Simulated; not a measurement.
# Ba2B2Cu2, revPBE with spin-orbit coupling: a self-consistent calculation at fixed positions

Program: an electronic-structure code (development build), plane waves with its own PAW datasets. The cell is a known structure type with other elements put in, then strained and with its atoms displaced. It was generated, and needn't be a real material.

## Input

Lengths are in Å, energies in eV and positions fractional. Keys for the starting density, mixing and convergence are left out.

```yaml
crystal:
  lattice:
    - [2.165846, 3.680891, 0.008929]
    - [-2.104821, 3.645659, -0.026211]
    - [0.077561, -0.022024, 9.451733]
  atoms:
    - { symbol: Ba, position: [0.017073, 0.966707, 0.017543] }
    - { symbol: Ba, position: [0.999007, 0.003798, 0.495873] }
    - { symbol: B, position: [0.302626, 0.34312, 0.257949] }
    - { symbol: B, position: [0.633632, 0.66187, 0.753097] }
    - { symbol: Cu, position: [0.318189, 0.321796, 0.733602] }
    - { symbol: Cu, position: [0.650422, 0.696064, 0.247151] }
kpoints:
  mp_grid: { grid: [5, 5, 2], shift: [0.5, 0.0, 0.0] }
magnetization:
  noncollinear: true
  spin_orbit: true
scf:
  occupations: { method: fermi_dirac, width: 0.0146 }
hamiltonian:
  pseudopotentials: { kind: paw_fr }
  xc: revpbe
basis:
  ecutwfc: 420
```

## Result

- Free energy: -25490.8689 eV per cell, -4248.4781 eV per atom (its zero depends on the PAW datasets)
- Energy extrapolated to zero smearing: -25490.8672 eV per cell
- Valence electrons: 64
- k-points at the start of the run: 26
- Spin: spinor wavefunctions, with every site's spin moment under 0.01 μB

Electrons near each atom are the smooth valence density's integral over a sphere (radii in Å: Ba 1.40, B 1.15, Cu 1.40). The spheres may overlap, only waves up to 11 Å⁻¹ are summed, and the values aren't ionic charges.

| Atom | Electrons |
|---|---|
| Ba 1 | 7.39 |
| Ba 2 | 7.34 |
| B 3 | 2.26 |
| B 4 | 2.20 |
| Cu 5 | 18.29 |
| Cu 6 | 18.35 |

Long-wave Fourier components of the smooth valence density, as its integral over the cell times exp(-iG·r), in electrons:

| h k l | d, Å | Re | Im |
|---|---|---|---|
| 0 0 1 | 9.451 | -1.71 | -1.29 |
| 0 0 2 | 4.725 | -25.9 | -4.79 |
| 1 0 0 | 3.716 | -8.08 | -2.44 |
| 1 1 0 | 3.663 | -11.2 | -0.67 |
| 0 1 0 | 3.663 | -4.69 | 1.55 |
| 1 0 1 | 3.472 | 24.1 | 2.83 |
| 1 0 -1 | 3.444 | -23.1 | -0.21 |
| 0 1 -1 | 3.434 | -25.1 | 4.85 |
| 1 1 -1 | 3.421 | 22.3 | -0.05 |
| 1 1 1 | 3.410 | -20.6 | -2.06 |
| 0 1 1 | 3.396 | 26.1 | 0.70 |
| 0 0 3 | 3.150 | 3.65 | -0.80 |
| 1 0 2 | 2.938 | 19.7 | 2.02 |
| 0 1 -2 | 2.918 | 20.5 | -1.17 |

A later search on this cell and these settings reached a state 5.3 meV per atom lower, so the state above isn't the ground state.
